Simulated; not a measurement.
# Si4Hf4, a composed functional: a self-consistent calculation at fixed positions

Program: an electronic-structure code (development build), plane waves with its own PAW datasets. The cell is strained, with displaced atoms. It was generated, and needn't be a real material.

## Input

Lengths are in Å, energies in eV and positions fractional. Keys for the starting density, mixing and convergence are left out.

```yaml
crystal:
  lattice:
    - [6.898792, -0.044059, -0.042565]
    - [-0.024124, 3.759482, 0.008463]
    - [-0.032271, 0.011719, 5.226447]
  atoms:
    - { symbol: Si, position: [0.039924, 0.243382, 0.630891] }
    - { symbol: Si, position: [0.459062, 0.76061, 0.129988] }
    - { symbol: Si, position: [0.542486, 0.247714, 0.864374] }
    - { symbol: Si, position: [0.947559, 0.750949, 0.361702] }
    - { symbol: Hf, position: [0.177824, 0.242678, 0.131374] }
    - { symbol: Hf, position: [0.322527, 0.732802, 0.620636] }
    - { symbol: Hf, position: [0.677673, 0.243361, 0.367571] }
    - { symbol: Hf, position: [0.818407, 0.753924, 0.885466] }
kpoints:
  mp_grid: { grid: [2, 3, 2], shift: [0, 0, 0] }
magnetization:
  spin_polarized: false
scf:
  occupations: { method: fermi_dirac }
hamiltonian:
  pseudopotentials: { kind: paw }
  xc: { exchange: pbesol, correlation: pbesol, exx: { coeff: 0.409 } }
basis:
  ecutwfc: 420
```

## Result

The hybrid ran on the mesh above. Its free energy and density were then corrected to a 3×5×4 mesh, by adding the change that a PBEsol run showed between the two meshes.

- Free energy: -65128.7109 eV per cell, -8141.0889 eV per atom (its zero depends on the PAW datasets)
- Valence electrons: 120
- k-points at the start of the run: 8
- Spin: not polarised

Electrons near each atom are the smooth valence density's integral over a sphere (radii in Å: Si 1.40, Hf 1.40). The spheres may overlap, only waves up to 11 Å⁻¹ are summed, and the values aren't ionic charges.

| Atom | Electrons |
|---|---|
| Si 1 | 3.81 |
| Si 2 | 3.90 |
| Si 3 | 3.87 |
| Si 4 | 3.87 |
| Hf 5 | 24.03 |
| Hf 6 | 24.04 |
| Hf 7 | 24.10 |
| Hf 8 | 24.07 |

Long-wave Fourier components of the smooth valence density, as its integral over the cell times exp(-iG·r), in electrons:

| h k l | d, Å | Re | Im |
|---|---|---|---|
| 1 0 0 | 6.898 | -0.64 | 0.53 |
| 0 0 1 | 5.226 | 0.74 | -2.89 |
| 1 0 -1 | 4.191 | 19.5 | 3.03 |
| 1 0 1 | 4.141 | 20.6 | 1.83 |
| 0 1 0 | 3.759 | 0.34 | -0.08 |
| 2 0 0 | 3.449 | -42.0 | -0.37 |
| 1 -1 0 | 3.319 | 1.44 | 2.52 |
| 1 1 0 | 3.283 | 0.68 | 1.71 |
| 0 1 1 | 3.058 | -44.2 | -1.64 |
| 0 1 -1 | 3.045 | 47.7 | 2.71 |
| 2 0 -1 | 2.895 | 34.9 | -1.19 |
| 2 0 1 | 2.862 | -36.2 | 0.81 |
| 1 -1 -1 | 2.814 | 43.3 | -2.91 |
| 1 -1 1 | 2.789 | 39.3 | -1.98 |

This state isn't known to be the ground state.
